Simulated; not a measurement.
# Au2Mn2, r2SCAN: a self-consistent calculation at fixed positions

Program: an electronic-structure code (development build), plane waves with its own PAW datasets. The cell is a known structure type with other elements put in, then strained and with its atoms displaced. It was generated, and needn't be a real material.

## Input

Lengths are in Å, energies in eV and positions fractional. Keys for the starting density, mixing and convergence are left out.

```yaml
crystal:
  lattice:
    - [-0.119584, 3.259254, 3.156383]
    - [2.914486, -0.047721, 3.084519]
    - [2.968693, 3.241598, -0.101928]
  atoms:
    - { symbol: Au, position: [0.938949, 0.008651, 0.033162] }
    - { symbol: Mn, position: [0.256399, 0.21037, 0.266988] }
    - { symbol: Mn, position: [0.741393, 0.760373, 0.750721] }
    - { symbol: Au, position: [0.442182, 0.545059, 0.529274] }
kpoints:
  mp_grid: { grid: [5, 5, 5], shift: [0.0, 0.5, 0.5] }
magnetization:
  spin_polarized: false
scf:
  occupations: { method: fermi_dirac }
  lower_state_search: "off"
hamiltonian:
  pseudopotentials: { kind: paw }
  xc: r2scan
basis:
  ecutwfc: 500
```

## Result

- Free energy: -34130.6164 eV per cell, -8532.6541 eV per atom (its zero depends on the PAW datasets)
- Energy extrapolated to zero smearing: -34130.4818 eV per cell
- Valence electrons: 68
- k-points at the start of the run: 63
- Spin: not polarised

Electrons near each atom are the smooth valence density's integral over a sphere (radii in Å: Au 1.40, Mn 1.40). The spheres may overlap, only waves up to 11 Å⁻¹ are summed, and the values aren't ionic charges.

| Atom | Electrons |
|---|---|
| Au 1 | 18.02 |
| Mn 2 | 14.44 |
| Mn 3 | 14.39 |
| Au 4 | 18.04 |

Long-wave Fourier components of the smooth valence density, as its integral over the cell times exp(-iG·r), in electrons:

| h k l | d, Å | Re | Im |
|---|---|---|---|
| 1 0 0 | 3.714 | -1.21 | 0.26 |
| 0 0 1 | 3.684 | -1.25 | -0.26 |
| 0 1 0 | 3.593 | 4.12 | 3.35 |
| 1 1 1 | 3.522 | -1.37 | 2.91 |
| 1 0 1 | 3.274 | 3.05 | 5.53 |
| 1 1 0 | 3.167 | 2.62 | 2.86 |
| 0 1 1 | 2.997 | 1.15 | -9.12 |
| 0 1 -1 | 2.288 | 33.5 | 2.91 |
| 2 1 1 | 2.265 | 32.4 | 7.14 |
| 1 0 -1 | 2.241 | 30.7 | 10.1 |
| 1 -1 0 | 2.235 | 30.4 | 7.19 |
| 1 1 2 | 2.188 | 32.1 | -3.21 |
| 1 2 1 | 2.118 | 30.1 | -0.32 |
| 2 0 1 | 1.969 | 2.10 | 0.00 |

This state isn't known to be the ground state.
